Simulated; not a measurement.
# Bi4S4Br4As, PBE: a self-consistent calculation at fixed positions

Program: an electronic-structure code (development build), plane waves with its own PAW datasets. The cell is a crystal's, with a point defect. It was generated, and needn't be a real material.

## Input

Lengths are in Å, energies in eV and positions fractional. Keys for the starting density, mixing and convergence are left out.

```yaml
crystal:
  lattice:
    - [8.119375, 0.191495, 0.0391]
    - [0.231609, 10.029585, -0.184295]
    - [0.01955, -0.076188, 3.907118]
  atoms:
    - { symbol: Bi, position: [0.131057, 0.135037, 0.250578] }
    - { symbol: Bi, position: [0.868414, 0.858426, 0.764081] }
    - { symbol: Bi, position: [0.639039, 0.363896, 0.245966] }
    - { symbol: Bi, position: [0.368225, 0.638857, 0.762229] }
    - { symbol: S, position: [0.806967, 0.030406, 0.233633] }
    - { symbol: S, position: [0.205003, 0.967402, 0.785893] }
    - { symbol: S, position: [0.314636, 0.438019, 0.242172] }
    - { symbol: S, position: [0.701572, 0.545982, 0.730005] }
    - { symbol: Br, position: [0.491105, 0.802411, 0.256631] }
    - { symbol: Br, position: [0.516162, 0.182572, 0.729148] }
    - { symbol: Br, position: [0.975872, 0.675976, 0.308013] }
    - { symbol: Br, position: [0.022686, 0.314281, 0.740651] }
    - { symbol: As, position: [0.183388, 0.8651, 0.205014] }
kpoints:
  mp_grid: { grid: [3, 2, 5], shift: [0.0, 0.5, 0.0] }
magnetization:
  spin_polarized: true
scf:
  occupations: { method: fermi_dirac }
hamiltonian:
  pseudopotentials: { kind: paw }
  xc: pbe
total_charge: 1
basis:
  ecutwfc: 420
```

## Result

- Free energy: -69190.7619 eV per cell, -5322.3663 eV per atom (its zero depends on the PAW datasets)
- Energy extrapolated to zero smearing: -69190.6988 eV per cell
- Valence electrons: 126
- k-points at the start of the run: 15
- Spin: collinear, with every site's spin moment under 0.01 μB

Electrons near each atom are the smooth valence density's integral over a sphere (radii in Å: Bi 1.40, S 1.32, Br 1.40, As 1.40). The spheres may overlap, only waves up to 11 Å⁻¹ are summed, and the values aren't ionic charges.

| Atom | Electrons |
|---|---|
| Bi 1 | 12.77 |
| Bi 2 | 12.75 |
| Bi 3 | 12.62 |
| Bi 4 | 12.65 |
| S 5 | 5.24 |
| S 6 | 5.83 |
| S 7 | 5.15 |
| S 8 | 5.19 |
| Br 9 | 6.14 |
| Br 10 | 6.04 |
| Br 11 | 6.15 |
| Br 12 | 6.07 |
| As 13 | 14.58 |

Long-wave Fourier components of the smooth valence density, as its integral over the cell times exp(-iG·r), in electrons:

| h k l | d, Å | Re | Im |
|---|---|---|---|
| 0 1 0 | 10.016 | 9.03 | 10.8 |
| 1 0 0 | 8.112 | 5.70 | -11.9 |
| 1 1 0 | 6.454 | 30.4 | -5.17 |
| 1 -1 0 | 6.164 | 15.1 | -12.8 |
| 0 2 0 | 5.008 | -7.60 | 12.1 |
| 1 2 0 | 4.354 | -10.6 | 6.34 |
| 1 -2 0 | 4.175 | 10.6 | -3.34 |
| 2 0 0 | 4.056 | -7.27 | -7.80 |
| 0 0 1 | 3.905 | 3.59 | -10.9 |
| 2 1 0 | 3.823 | -29.0 | -11.3 |
| 2 -1 0 | 3.700 | 18.1 | -0.95 |
| 0 1 -1 | 3.686 | 14.0 | 9.70 |
| 0 1 1 | 3.592 | -6.31 | -4.46 |
| 1 0 1 | 3.534 | -8.22 | -8.08 |

This state isn't known to be the ground state.
